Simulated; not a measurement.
# O10V4Li2, PBE: a self-consistent calculation at fixed positions

Program: an electronic-structure code (development build), plane waves with its own PAW datasets. The cell is strained, with displaced atoms. It was generated, and needn't be a real material.

## Input

Lengths are in Å, energies in eV and positions fractional. Keys for the starting density, mixing and convergence are left out.

```yaml
crystal:
  lattice:
    - [-11.20529615, 0.0004041, -0.00047819]
    - [0.00025462, -4.93527292, 1.79447544]
    - [-0.00010142, 4.9357281, 1.79572724]
  atoms:
    - { symbol: O, position: [0.87760998, 0.92770312, 0.04734732] }
    - { symbol: O, position: [0.12780465, 0.0657889, 0.97310242] }
    - { symbol: O, position: [0.38363086, 0.06370808, 0.97824178] }
    - { symbol: O, position: [0.62711342, 0.91655384, 0.0176165] }
    - { symbol: V, position: [0.59954677, 0.81246215, 0.1825249] }
    - { symbol: V, position: [0.39930495, 0.24208717, 0.81888156] }
    - { symbol: V, position: [0.091953, 0.21276359, 0.79373044] }
    - { symbol: V, position: [0.9063059, 0.7571593, 0.17583041] }
    - { symbol: O, position: [0.91933258, 0.27173385, 0.7811813] }
    - { symbol: O, position: [0.07183796, 0.79703915, 0.29346514] }
    - { symbol: O, position: [0.41502586, 0.78656988, 0.22853937] }
    - { symbol: O, position: [0.56501984, 0.24147766, 0.75043789] }
    - { symbol: Li, position: [0.25526692, 0.85915881, 0.07106911] }
    - { symbol: Li, position: [0.75130074, 0.09536195, 0.86491202] }
    - { symbol: O, position: [0.75065246, 0.73918257, 0.30121421] }
    - { symbol: O, position: [0.24089531, 0.28531719, 0.72887475] }
kpoints:
  mp_grid: { grid: [2, 5, 5], shift: [0.5, 0.5, 0.5] }
magnetization:
  spin_polarized: false
scf:
  occupations: { method: fermi_dirac }
  lower_state_search: "off"
hamiltonian:
  pseudopotentials: { kind: paw }
  xc: pbe
basis:
  ecutwfc: 420
```

## Result

- Free energy: -17742.5716 eV per cell, -1108.9107 eV per atom (its zero depends on the PAW datasets)
- Energy extrapolated to zero smearing: -17742.4869 eV per cell
- Valence electrons: 118
- k-points at the start of the run: 25
- Spin: not polarised

Electrons near each atom are the smooth valence density's integral over a sphere (radii in Å: O 0.95, V 1.40, Li 1.40). The spheres may overlap, only waves up to 11 Å⁻¹ are summed, and the values aren't ionic charges.

| Atom | Electrons |
|---|---|
| O 1 | 5.87 |
| O 2 | 5.65 |
| O 3 | 5.64 |
| O 4 | 6.25 |
| V 5 | 15.05 |
| V 6 | 13.87 |
| V 7 | 14.42 |
| V 8 | 15.22 |
| O 9 | 5.90 |
| O 10 | 5.87 |
| O 11 | 5.75 |
| O 12 | 5.77 |
| Li 13 | 3.16 |
| Li 14 | 3.04 |
| O 15 | 5.72 |
| O 16 | 5.75 |

Long-wave Fourier components of the smooth valence density, as its integral over the cell times exp(-iG·r), in electrons:

| h k l | d, Å | Re | Im |
|---|---|---|---|
| 1 0 0 | 11.205 | 0.73 | -0.24 |
| 2 0 0 | 5.603 | 12.7 | 0.93 |
| 0 1 -1 | 4.936 | -48.2 | 5.09 |
| 1 -1 1 | 4.517 | 8.90 | 3.81 |
| 1 1 -1 | 4.517 | -14.8 | -2.82 |
| 3 0 0 | 3.735 | 0.96 | -0.59 |
| 2 -1 1 | 3.704 | -13.4 | -3.71 |
| 2 1 -1 | 3.703 | -13.1 | -0.88 |
| 0 0 1 | 3.374 | 33.8 | 0.97 |
| 0 1 0 | 3.374 | 27.1 | 0.58 |
| 1 0 -1 | 3.231 | -20.6 | 0.16 |
| 1 0 1 | 3.231 | 16.9 | 0.18 |
| 1 -1 0 | 3.231 | 21.5 | -0.15 |
| 1 1 0 | 3.230 | -24.7 | 0.90 |

This state isn't known to be the ground state.
